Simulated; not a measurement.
# Y3Ag3Mg3, a composed functional: a self-consistent calculation at fixed positions

Program: an electronic-structure code (development build), plane waves with its own PAW datasets. The cell is disordered. It was generated, and needn't be a real material.

## Input

Lengths are in Å, energies in eV and positions fractional. Keys for the starting density, mixing and convergence are left out.

```yaml
crystal:
  lattice:
    - [6.952134, -0.47911, -0.529717]
    - [-0.536951, 5.191604, -0.092992]
    - [-0.623512, -0.759916, 6.406476]
  atoms:
    - { symbol: "Y", position: [0.763361, 0.312536, 0.783208] }
    - { symbol: "Y", position: [0.206437, 0.662, 0.979035] }
    - { symbol: "Y", position: [0.118849, 0.129152, 0.566288] }
    - { symbol: Ag, position: [0.807605, 0.900964, 0.140736] }
    - { symbol: Ag, position: [0.725508, 0.754425, 0.522441] }
    - { symbol: Ag, position: [0.924964, 0.446903, 0.257913] }
    - { symbol: Mg, position: [0.317591, 0.666246, 0.515754] }
    - { symbol: Mg, position: [0.411178, 0.207239, 0.976743] }
    - { symbol: Mg, position: [0.481187, 0.104817, 0.374137] }
kpoints:
  mp_grid: { grid: [3, 4, 3], shift: [0.5, 0.0, 0.5] }
magnetization:
  spin_polarized: false
scf:
  occupations: { method: fermi_dirac, width: 0.0988 }
  lower_state_search: "off"
hamiltonian:
  pseudopotentials: { kind: paw }
  xc: { exchange: r2scan, correlation: pbesol }
basis:
  ecutwfc: 500
```

## Result

- Free energy: -40219.0175 eV per cell, -4468.7797 eV per atom (its zero depends on the PAW datasets)
- Energy extrapolated to zero smearing: -40218.9050 eV per cell
- Valence electrons: 120
- k-points at the start of the run: 19
- Spin: not polarised

Electrons near each atom are the smooth valence density's integral over a sphere (radii in Å: Y 1.40, Ag 1.40, Mg 1.40). The spheres may overlap, only waves up to 11 Å⁻¹ are summed, and the values aren't ionic charges.

| Atom | Electrons |
|---|---|
| Y 1 | 8.83 |
| Y 2 | 8.82 |
| Y 3 | 8.88 |
| Ag 4 | 18.03 |
| Ag 5 | 18.13 |
| Ag 6 | 18.12 |
| Mg 7 | 9.00 |
| Mg 8 | 9.05 |
| Mg 9 | 9.03 |

Long-wave Fourier components of the smooth valence density, as its integral over the cell times exp(-iG·r), in electrons:

| h k l | d, Å | Re | Im |
|---|---|---|---|
| 1 0 0 | 6.766 | 8.46 | 21.2 |
| 0 0 1 | 6.317 | -10.9 | -18.6 |
| 1 0 -1 | 5.122 | -8.47 | 7.74 |
| 0 1 0 | 5.082 | 1.34 | 7.89 |
| 1 -1 0 | 4.503 | -2.23 | 2.65 |
| 0 1 -1 | 4.301 | -3.47 | -10.1 |
| 1 0 1 | 4.237 | 17.2 | -14.2 |
| 1 1 0 | 3.731 | -22.8 | 7.04 |
| 1 -1 1 | 3.690 | -6.44 | 0.43 |
| 0 1 1 | 3.688 | 5.24 | -12.0 |
| 1 -1 -1 | 3.644 | -9.94 | -12.8 |
| 1 1 -1 | 3.572 | 1.52 | 0.90 |
| 2 0 0 | 3.383 | -20.0 | 22.1 |
| 2 0 -1 | 3.247 | -17.1 | 24.0 |

This state isn't known to be the ground state.
